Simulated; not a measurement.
# O6V4, a composed functional +U: a self-consistent calculation at fixed positions

Program: an electronic-structure code (development build), plane waves with its own PAW datasets. The cell is strained, with displaced atoms. It was generated, and needn't be a real material.

## Input

Lengths are in Å, energies in eV and positions fractional. Keys for the starting density, mixing and convergence are left out.

```yaml
crystal:
  lattice:
    - [4.18183526, 2.51363412, -0.05769499]
    - [4.17870627, -2.50825439, -0.06963725]
    - [5.48513072, -0.00760926, -4.58924707]
  atoms:
    - { symbol: O, position: [0.19555452, 0.50669455, 0.2382935], spin: 0.0 }
    - { symbol: O, position: [0.48475799, 0.79962731, 0.26490784], spin: 0.0 }
    - { symbol: O, position: [0.79367853, 0.50158451, 0.75456012], spin: 0.0 }
    - { symbol: O, position: [0.50168579, 0.1827964, 0.74803895], spin: 0.0 }
    - { symbol: O, position: [0.1761416, 0.81180606, 0.76209489], spin: 0.0 }
    - { symbol: O, position: [0.80361941, 0.20204845, 0.25363406], spin: 0.0 }
    - { symbol: V, position: [0.77985737, 0.79274204, 0.93899948], spin: 2.0 }
    - { symbol: V, position: [0.23257492, 0.2291946, 0.53670331], spin: 2.0 }
    - { symbol: V, position: [0.25066416, 0.21137952, 0.03576175], spin: 2.0 }
    - { symbol: V, position: [0.77713782, 0.76757864, 0.45431515], spin: 2.0 }
kpoints:
  mp_grid: { grid: [5, 5, 4], shift: [0.0, 0.0, 0.5] }
magnetization:
  spin_polarized: true
scf:
  occupations: { method: fermi_dirac, width: 0.0412 }
hamiltonian:
  pseudopotentials: { kind: paw }
  xc: { exchange: r2scan, correlation: pbe }
  hubbard:
    projectors: all-electron-ortho-atomic
    sites: [{ species: V, l: d, u_eff: 2.95 }]
basis:
  ecutwfc: 500
```

## Result

- Free energy: -15066.2511 eV per cell, -1506.6251 eV per atom (its zero depends on the PAW datasets)
- Energy extrapolated to zero smearing: -15066.2511 eV per cell
- Valence electrons: 88
- k-points at the start of the run: 50
- Spin: collinear
- Total spin moment of the cell: about 0.0 μB

Electrons near each atom are the smooth valence density's integral over a sphere (radii in Å: O 0.95, V 1.40). The spheres may overlap, only waves up to 11 Å⁻¹ are summed, and the values aren't ionic charges. The spin moments are the program's own, from other spheres that don't overlap.

| Atom | Electrons | Spin moment, μB |
|---|---|---|
| O 1 | 5.88 | 0.01 |
| O 2 | 5.85 | -0.01 |
| O 3 | 5.91 | 0.01 |
| O 4 | 5.96 | 0.00 |
| O 5 | 6.60 | -0.01 |
| O 6 | 6.26 | 0.00 |
| V 7 | 15.00 | 0.84 |
| V 8 | 14.68 | -0.94 |
| V 9 | 14.54 | -1.04 |
| V 10 | 14.56 | 1.02 |

Long-wave Fourier components of the smooth valence density, as its integral over the cell times exp(-iG·r), in electrons:

| h k l | d, Å | Re | Im |
|---|---|---|---|
| 0 0 1 | 4.505 | -0.05 | 0.92 |
| 0 1 1 | 4.102 | 1.47 | 1.09 |
| 1 0 1 | 4.096 | -2.10 | -0.33 |
| 1 1 1 | 3.999 | -0.18 | 0.47 |
| 1 0 0 | 3.643 | 1.24 | -0.29 |
| 0 1 0 | 3.626 | 3.93 | 0.23 |
| 1 1 2 | 3.548 | -37.6 | -0.48 |
| 0 1 2 | 2.660 | -9.81 | -0.42 |
| 1 0 2 | 2.650 | -11.0 | -1.13 |
| 1 1 0 | 2.634 | -25.3 | 1.73 |
| 1 -1 0 | 2.511 | 17.0 | -2.47 |
| 2 1 2 | 2.438 | -7.84 | -0.75 |
| 1 2 2 | 2.436 | -9.12 | -0.12 |
| 1 0 -1 | 2.296 | 0.94 | -1.21 |

This state isn't known to be the ground state.
